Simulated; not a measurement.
# Sb3S3, a composed functional: a self-consistent calculation at fixed positions

Program: an electronic-structure code (development build), plane waves with its own PAW datasets. The cell is a known structure type with other elements put in, at an estimated volume. It was generated, and needn't be a real material.

## Input

Lengths are in Å, energies in eV and positions fractional. Keys for the starting density, mixing and convergence are left out.

```yaml
crystal:
  lattice:
    - [4.248602, 0.0, 0.0]
    - [-2.124301, 3.679402, 0.0]
    - [0.0, 0.0, 9.733347]
  atoms:
    - { symbol: Sb, position: [0.7198, 0.0, 0.66667] }
    - { symbol: Sb, position: [0.0, 0.7198, 0.33334] }
    - { symbol: Sb, position: [0.2802, 0.2802, 0.0] }
    - { symbol: S, position: [0.4889, 0.0, 0.16667] }
    - { symbol: S, position: [0.0, 0.4889, 0.83334] }
    - { symbol: S, position: [0.5111, 0.5111, 0.5] }
kpoints:
  mp_grid: { grid: [5, 5, 2], shift: [0.0, 0.0, 0.0] }
magnetization:
  spin_polarized: false
scf:
  occupations: { method: gaussian, width: 0.1996 }
  lower_state_search: "off"
hamiltonian:
  pseudopotentials: { kind: paw }
  xc: { exchange: r2scan, correlation: pbe }
basis:
  ecutwfc: 500
```

## Result

- Free energy: -22210.3200 eV per cell, -3701.7200 eV per atom (its zero depends on the PAW datasets)
- Energy extrapolated to zero smearing: -22210.2616 eV per cell
- Valence electrons: 63
- k-points at the start of the run: 10
- Spin: not polarised

Electrons near each atom are the smooth valence density's integral over a sphere (radii in Å: Sb 1.40, S 1.32). The spheres may overlap, only waves up to 11 Å⁻¹ are summed, and the values aren't ionic charges.

| Atom | Electrons |
|---|---|
| Sb 1 | 12.97 |
| Sb 2 | 12.97 |
| Sb 3 | 12.97 |
| S 4 | 5.38 |
| S 5 | 5.38 |
| S 6 | 5.38 |

Long-wave Fourier components of the smooth valence density, as its integral over the cell times exp(-iG·r), in electrons:

| h k l | d, Å | Re | Im |
|---|---|---|---|
| 0 1 0 | 3.679 | 2.90 | 0.00 |
| 1 0 0 | 3.679 | 2.90 | 0.00 |
| 1 -1 0 | 3.679 | 2.90 | 0.00 |
| 0 1 1 | 3.442 | 5.87 | -10.2 |
| 0 1 -1 | 3.442 | -11.1 | -19.2 |
| 1 0 1 | 3.442 | -11.1 | -19.2 |
| 1 0 -1 | 3.442 | 5.87 | -10.2 |
| 1 -1 1 | 3.442 | -11.7 | 0.00 |
| 1 -1 -1 | 3.442 | 22.1 | 0.00 |
| 0 0 3 | 3.244 | 19.2 | 0.00 |
| 0 1 2 | 2.935 | -14.8 | -25.7 |
| 0 1 -2 | 2.935 | -0.48 | 0.83 |
| 1 0 2 | 2.935 | -0.48 | 0.83 |
| 1 0 -2 | 2.935 | -14.8 | -25.7 |

This state isn't known to be the ground state.
